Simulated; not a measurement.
# Sr2H2As2, PBE: a self-consistent calculation at fixed positions

Program: an electronic-structure code (development build), plane waves with its own PAW datasets. The cell is a known structure type with other elements put in, at an estimated volume. It was generated, and needn't be a real material.

## Input

Lengths are in Å, energies in eV and positions fractional. Keys for the starting density, mixing and convergence are left out.

```yaml
crystal:
  lattice:
    - [3.940342, 0.0, 0.0]
    - [0.0, 3.940342, 0.0]
    - [0.0, 0.0, 7.617454]
  atoms:
    - { symbol: Sr, position: [0.0, 0.5, 0.2] }
    - { symbol: Sr, position: [0.5, 0.0, 0.8] }
    - { symbol: H, position: [0.0, 0.0, 0.0] }
    - { symbol: H, position: [0.5, 0.5, 0.0] }
    - { symbol: As, position: [0.0, 0.5, 0.7] }
    - { symbol: As, position: [0.5, 0.0, 0.3] }
kpoints:
  mp_grid: { grid: [5, 5, 3], shift: [0.5, 0.5, 0.5] }
magnetization:
  spin_polarized: false
scf:
  occupations: { method: fermi_dirac }
  lower_state_search: "off"
hamiltonian:
  pseudopotentials: { kind: paw }
  xc: pbe
basis:
  ecutwfc: 420
```

## Result

- Free energy: -16832.4770 eV per cell, -2805.4128 eV per atom (its zero depends on the PAW datasets)
- Energy extrapolated to zero smearing: -16832.4006 eV per cell
- Valence electrons: 52
- k-points at the start of the run: 12
- Spin: not polarised

Electrons near each atom are the smooth valence density's integral over a sphere (radii in Å: Sr 1.40, H 0.66, As 1.40). The spheres may overlap, only waves up to 11 Å⁻¹ are summed, and the values aren't ionic charges.

| Atom | Electrons |
|---|---|
| Sr 1 | 8.20 |
| Sr 2 | 8.20 |
| H 3 | 0.60 |
| H 4 | 0.60 |
| As 5 | 13.90 |
| As 6 | 13.90 |

Long-wave Fourier components of the smooth valence density, as its integral over the cell times exp(-iG·r), in electrons:

| h k l | d, Å | Re | Im |
|---|---|---|---|
| 0 0 1 | 7.617 | -1.35 | 0.00 |
| 0 0 2 | 3.809 | -26.7 | 0.00 |
| 0 1 1 | 3.500 | 0.00 | -10.5 |
| 0 1 -1 | 3.500 | 0.00 | 10.5 |
| 1 0 1 | 3.500 | 0.00 | 10.5 |
| 1 0 -1 | 3.500 | 0.00 | -10.5 |
| 1 1 0 | 2.786 | -25.9 | 0.00 |
| 1 -1 0 | 2.786 | -25.9 | 0.00 |
| 0 1 2 | 2.739 | 0.00 | 15.9 |
| 0 1 -2 | 2.739 | 0.00 | -15.9 |
| 1 0 2 | 2.739 | 0.00 | -15.9 |
| 1 0 -2 | 2.739 | 0.00 | 15.9 |
| 1 1 1 | 2.617 | 4.40 | 0.00 |
| 1 1 -1 | 2.617 | 4.40 | 0.00 |

This state isn't known to be the ground state.
